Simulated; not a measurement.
# Ba2Cl9B2, r2SCAN: a self-consistent calculation at fixed positions

Program: an electronic-structure code (development build), plane waves with its own PAW datasets. The cell is a crystal's, with a point defect. It was generated, and needn't be a real material.

## Input

Lengths are in Å, energies in eV and positions fractional. Keys for the starting density, mixing and convergence are left out.

```yaml
crystal:
  lattice:
    - [5.828657, -0.09006, -0.029608]
    - [-0.161086, 10.739319, 0.154063]
    - [-0.02681, 0.077995, 5.544488]
  atoms:
    - { symbol: Ba, position: [0.001893, 0.701446, 0.974602] }
    - { symbol: Ba, position: [0.497344, 0.295636, 0.484924] }
    - { symbol: Cl, position: [0.493968, 0.519536, 0.992659] }
    - { symbol: Cl, position: [0.985717, 0.480977, 0.494899] }
    - { symbol: B, position: [0.499917, 0.870385, 0.399783] }
    - { symbol: B, position: [0.010215, 0.141523, 0.905859] }
    - { symbol: Cl, position: [0.492556, 0.855683, 0.09932] }
    - { symbol: Cl, position: [0.003537, 0.150309, 0.602813] }
    - { symbol: Cl, position: [0.268323, 0.796817, 0.458774] }
    - { symbol: Cl, position: [0.218394, 0.205609, 0.966073] }
    - { symbol: Cl, position: [0.706124, 0.798438, 0.465701] }
    - { symbol: Cl, position: [0.779362, 0.200862, 0.958484] }
    - { symbol: Cl, position: [0.000986, 0.988081, 0.966366] }
kpoints:
  mp_grid: { grid: [3, 2, 3], shift: [0.0, 0.5, 0.0] }
magnetization:
  spin_polarized: false
scf:
  occupations: { method: fermi_dirac }
  lower_state_search: "off"
hamiltonian:
  pseudopotentials: { kind: paw }
  xc: r2scan
basis:
  ecutwfc: 500
```

## Result

- Free energy: -22003.3584 eV per cell, -1692.5660 eV per atom (its zero depends on the PAW datasets)
- Energy extrapolated to zero smearing: -22003.2951 eV per cell
- Valence electrons: 89
- k-points at the start of the run: 9
- Spin: not polarised

Electrons near each atom are the smooth valence density's integral over a sphere (radii in Å: Ba 1.40, Cl 1.28, B 1.15). The spheres may overlap, only waves up to 11 Å⁻¹ are summed, and the values aren't ionic charges.

| Atom | Electrons |
|---|---|
| Ba 1 | 7.25 |
| Ba 2 | 7.24 |
| Cl 3 | 6.18 |
| Cl 4 | 6.18 |
| B 5 | 4.79 |
| B 6 | 5.73 |
| Cl 7 | 6.60 |
| Cl 8 | 6.62 |
| Cl 9 | 6.69 |
| Cl 10 | 6.92 |
| Cl 11 | 6.79 |
| Cl 12 | 6.75 |
| Cl 13 | 6.59 |

Long-wave Fourier components of the smooth valence density, as its integral over the cell times exp(-iG·r), in electrons:

| h k l | d, Å | Re | Im |
|---|---|---|---|
| 0 1 0 | 10.732 | 7.50 | 0.25 |
| 1 0 0 | 5.827 | 5.77 | -0.64 |
| 0 0 1 | 5.543 | 5.62 | 1.74 |
| 0 2 0 | 5.366 | -16.2 | 1.00 |
| 1 -1 0 | 5.187 | 4.85 | 4.63 |
| 1 1 0 | 5.057 | 5.28 | -5.53 |
| 0 1 1 | 4.982 | 15.6 | -1.50 |
| 0 1 -1 | 4.869 | -5.02 | -3.06 |
| 1 0 -1 | 4.035 | 4.33 | -11.3 |
| 1 -2 0 | 4.008 | 4.03 | 18.0 |
| 1 0 1 | 3.997 | 3.43 | 9.75 |
| 0 2 1 | 3.911 | 15.0 | -12.5 |
| 1 2 0 | 3.889 | 4.12 | -16.0 |
| 1 -1 -1 | 3.829 | 9.34 | -5.72 |

This state isn't known to be the ground state.
